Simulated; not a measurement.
# Tl2Br2, PBE: a self-consistent calculation at fixed positions

Program: an electronic-structure code (development build), plane waves with its own PAW datasets. The cell is a known structure type with other elements put in, then strained and with its atoms displaced. It was generated, and needn't be a real material.

## Input

Lengths are in Å, energies in eV and positions fractional. Keys for the starting density, mixing and convergence are left out.

```yaml
crystal:
  lattice:
    - [4.32972, 0.006091, -0.000791]
    - [2.156273, -6.115437, -0.007682]
    - [0.000907, -0.005923, -4.952442]
  atoms:
    - { symbol: Tl, position: [0.420404, 0.178559, 0.725962], spin: 0.25 }
    - { symbol: Tl, position: [0.603517, 0.790208, 0.30063], spin: 0.25 }
    - { symbol: Br, position: [0.037971, 0.780394, 0.778464], spin: 0.25 }
    - { symbol: Br, position: [0.818461, 0.310409, 0.275179], spin: 0.25 }
kpoints:
  mp_grid: { grid: [5, 3, 4], shift: [0.5, 0.5, 0.5] }
magnetization:
  spin_polarized: true
scf:
  occupations: { method: fermi_dirac, width: 0.0737 }
hamiltonian:
  pseudopotentials: { kind: paw }
  xc: pbe
basis:
  ecutwfc: 420
total_charge: -1.0
```

## Result

- Free energy: -28450.2884 eV per cell, -7112.5721 eV per atom (its zero depends on the PAW datasets)
- Energy extrapolated to zero smearing: -28450.2653 eV per cell
- Valence electrons: 41
- k-points at the start of the run: 30
- Spin: collinear, with every site's spin moment under 0.01 μB

Electrons near each atom are the smooth valence density's integral over a sphere (radii in Å: Tl 1.40, Br 1.40). The spheres may overlap, only waves up to 11 Å⁻¹ are summed, and the values aren't ionic charges.

| Atom | Electrons |
|---|---|
| Tl 1 | 11.27 |
| Tl 2 | 11.30 |
| Br 3 | 6.12 |
| Br 4 | 6.11 |

Long-wave Fourier components of the smooth valence density, as its integral over the cell times exp(-iG·r), in electrons:

| h k l | d, Å | Re | Im |
|---|---|---|---|
| 0 1 0 | 6.119 | 6.43 | 1.04 |
| 0 0 1 | 4.952 | -4.51 | 0.33 |
| 1 0 0 | 4.085 | -8.95 | 4.03 |
| 1 1 0 | 4.078 | -9.50 | 0.47 |
| 0 1 1 | 3.854 | 6.90 | 3.78 |
| 0 1 -1 | 3.845 | -8.68 | -4.02 |
| 1 0 -1 | 3.152 | -8.07 | -2.34 |
| 1 0 1 | 3.151 | 14.3 | -0.51 |
| 1 1 1 | 3.150 | -10.9 | 0.38 |
| 1 1 -1 | 3.146 | 16.1 | 2.93 |
| 0 2 0 | 3.059 | -15.5 | 1.13 |
| 1 -1 0 | 2.973 | 0.04 | -3.22 |
| 1 2 0 | 2.965 | -0.99 | 1.04 |
| 0 2 1 | 2.606 | 9.89 | 0.53 |

This state isn't known to be the ground state.
